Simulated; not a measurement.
# RhSe4SnCu2, PBE: a self-consistent calculation at fixed positions

Program: an electronic-structure code (development build), plane waves with its own PAW datasets. The cell is a known structure type with other elements put in, at an estimated volume. It was generated, and needn't be a real material.

## Input

Lengths are in Å, energies in eV and positions fractional. Keys for the starting density, mixing and convergence are left out.

```yaml
crystal:
  lattice:
    - [0.0, 5.683646, 0.0]
    - [5.683646, 0.0, 0.0]
    - [2.841823, 2.841823, -5.673317]
  atoms:
    - { symbol: Rh, position: [0.0, 0.0, 0.0] }
    - { symbol: Se, position: [0.3702, 0.3702, 0.7384] }
    - { symbol: Se, position: [0.6298, 0.1086, 0.2616] }
    - { symbol: Se, position: [0.8914, 0.8914, 0.7384] }
    - { symbol: Se, position: [0.1086, 0.6298, 0.2616] }
    - { symbol: Sn, position: [0.5, 0.5, 0.0] }
    - { symbol: Cu, position: [0.75, 0.25, 0.5] }
    - { symbol: Cu, position: [0.25, 0.75, 0.5] }
kpoints:
  mp_grid: { grid: [4, 4, 3], shift: [0.0, 0.0, 0.5] }
magnetization:
  spin_polarized: false
scf:
  occupations: { method: fermi_dirac, width: 0.0212 }
  lower_state_search: "off"
hamiltonian:
  pseudopotentials: { kind: paw }
  xc: pbe
basis:
  ecutwfc: 420
```

## Result

- Free energy: -47554.9950 eV per cell, -5944.3744 eV per atom (its zero depends on the PAW datasets)
- Energy extrapolated to zero smearing: -47554.9899 eV per cell
- Valence electrons: 133
- k-points at the start of the run: 17
- Spin: not polarised

Electrons near each atom are the smooth valence density's integral over a sphere (radii in Å: Rh 1.40, Se 1.40, Sn 1.40, Cu 1.40). The spheres may overlap, only waves up to 11 Å⁻¹ are summed, and the values aren't ionic charges.

| Atom | Electrons |
|---|---|
| Rh 1 | 16.26 |
| Se 2 | 15.12 |
| Se 3 | 15.12 |
| Se 4 | 15.13 |
| Se 5 | 15.12 |
| Sn 6 | 12.28 |
| Cu 7 | 18.55 |
| Cu 8 | 18.55 |

Long-wave Fourier components of the smooth valence density, as its integral over the cell times exp(-iG·r), in electrons:

| h k l | d, Å | Re | Im |
|---|---|---|---|
| 0 0 1 | 5.673 | -12.6 | 0.00 |
| 0 1 0 | 5.082 | 5.66 | 0.00 |
| 0 1 1 | 5.082 | 5.66 | 0.00 |
| 1 0 0 | 5.082 | 5.66 | 0.00 |
| 1 0 1 | 5.082 | 5.66 | 0.00 |
| 1 1 1 | 4.019 | -9.32 | 0.00 |
| 1 -1 0 | 4.019 | -9.31 | 0.00 |
| 1 1 0 | 3.280 | 50.3 | 45.5 |
| 1 1 2 | 3.280 | 50.3 | -45.5 |
| 1 -1 1 | 3.280 | 50.4 | 45.5 |
| 1 -1 -1 | 3.280 | 50.4 | -45.5 |
| 0 1 2 | 3.149 | 0.42 | 0.00 |
| 0 1 -1 | 3.149 | 0.42 | 0.00 |
| 1 0 2 | 3.149 | 0.42 | 0.00 |

This state isn't known to be the ground state.
